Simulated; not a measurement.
# Sc4Au4, a composed functional: a self-consistent calculation at fixed positions

Program: an electronic-structure code (development build), plane waves with its own PAW datasets. The cell is disordered. It was generated, and needn't be a real material.

## Input

Lengths are in Å, energies in eV and positions fractional. Keys for the starting density, mixing and convergence are left out.

```yaml
crystal:
  lattice:
    - [5.622183, 0.343346, -0.682276]
    - [-0.210496, 5.312574, 0.678044]
    - [0.038685, -0.046537, 5.134617]
  atoms:
    - { symbol: Sc, position: [0.282228, 0.992748, 0.096344] }
    - { symbol: Sc, position: [0.804125, 0.211528, 0.181424] }
    - { symbol: Sc, position: [0.413833, 0.483988, 0.852674] }
    - { symbol: Sc, position: [0.916821, 0.429283, 0.667417] }
    - { symbol: Au, position: [0.263483, 0.408453, 0.34763] }
    - { symbol: Au, position: [0.861321, 0.881715, 0.834805] }
    - { symbol: Au, position: [0.455705, 0.027453, 0.623206] }
    - { symbol: Au, position: [0.676409, 0.698306, 0.237938] }
kpoints:
  mp_grid: { grid: [3, 4, 4], shift: [0.5, 0.5, 0.0] }
magnetization:
  spin_polarized: false
scf:
  occupations: { method: fermi_dirac }
  lower_state_search: "off"
hamiltonian:
  pseudopotentials: { kind: paw }
  xc: { exchange: { rpbe: 0.12, rpw86: 0.88 }, correlation: pbe }
basis:
  ecutwfc: 420
```

## Result

- Free energy: -61500.7061 eV per cell, -7687.5883 eV per atom (its zero depends on the PAW datasets)
- Energy extrapolated to zero smearing: -61500.5836 eV per cell
- Valence electrons: 120
- k-points at the start of the run: 24
- Spin: not polarised

Electrons near each atom are the smooth valence density's integral over a sphere (radii in Å: Sc 1.40, Au 1.40). The spheres may overlap, only waves up to 11 Å⁻¹ are summed, and the values aren't ionic charges.

| Atom | Electrons |
|---|---|
| Sc 1 | 9.76 |
| Sc 2 | 9.74 |
| Sc 3 | 9.78 |
| Sc 4 | 9.74 |
| Au 5 | 18.10 |
| Au 6 | 18.12 |
| Au 7 | 18.09 |
| Au 8 | 18.09 |

Long-wave Fourier components of the smooth valence density, as its integral over the cell times exp(-iG·r), in electrons:

| h k l | d, Å | Re | Im |
|---|---|---|---|
| 1 0 0 | 5.636 | -12.6 | 5.85 |
| 0 1 0 | 5.322 | 3.18 | 1.60 |
| 0 0 1 | 5.066 | 0.63 | -2.32 |
| 1 0 -1 | 4.003 | 10.6 | 5.30 |
| 0 1 1 | 3.908 | 5.15 | 25.1 |
| 1 1 0 | 3.908 | -23.1 | 5.05 |
| 1 -1 0 | 3.833 | 14.8 | 8.03 |
| 1 0 1 | 3.569 | 3.57 | 13.9 |
| 0 1 -1 | 3.469 | 9.46 | -4.40 |
| 1 -1 -1 | 3.330 | 4.21 | 8.07 |
| 1 1 1 | 3.105 | 5.82 | -0.20 |
| 1 1 -1 | 3.083 | 29.6 | -0.33 |
| 1 -1 1 | 2.841 | 21.6 | -11.8 |
| 2 0 0 | 2.818 | -14.2 | 26.2 |

This state isn't known to be the ground state.
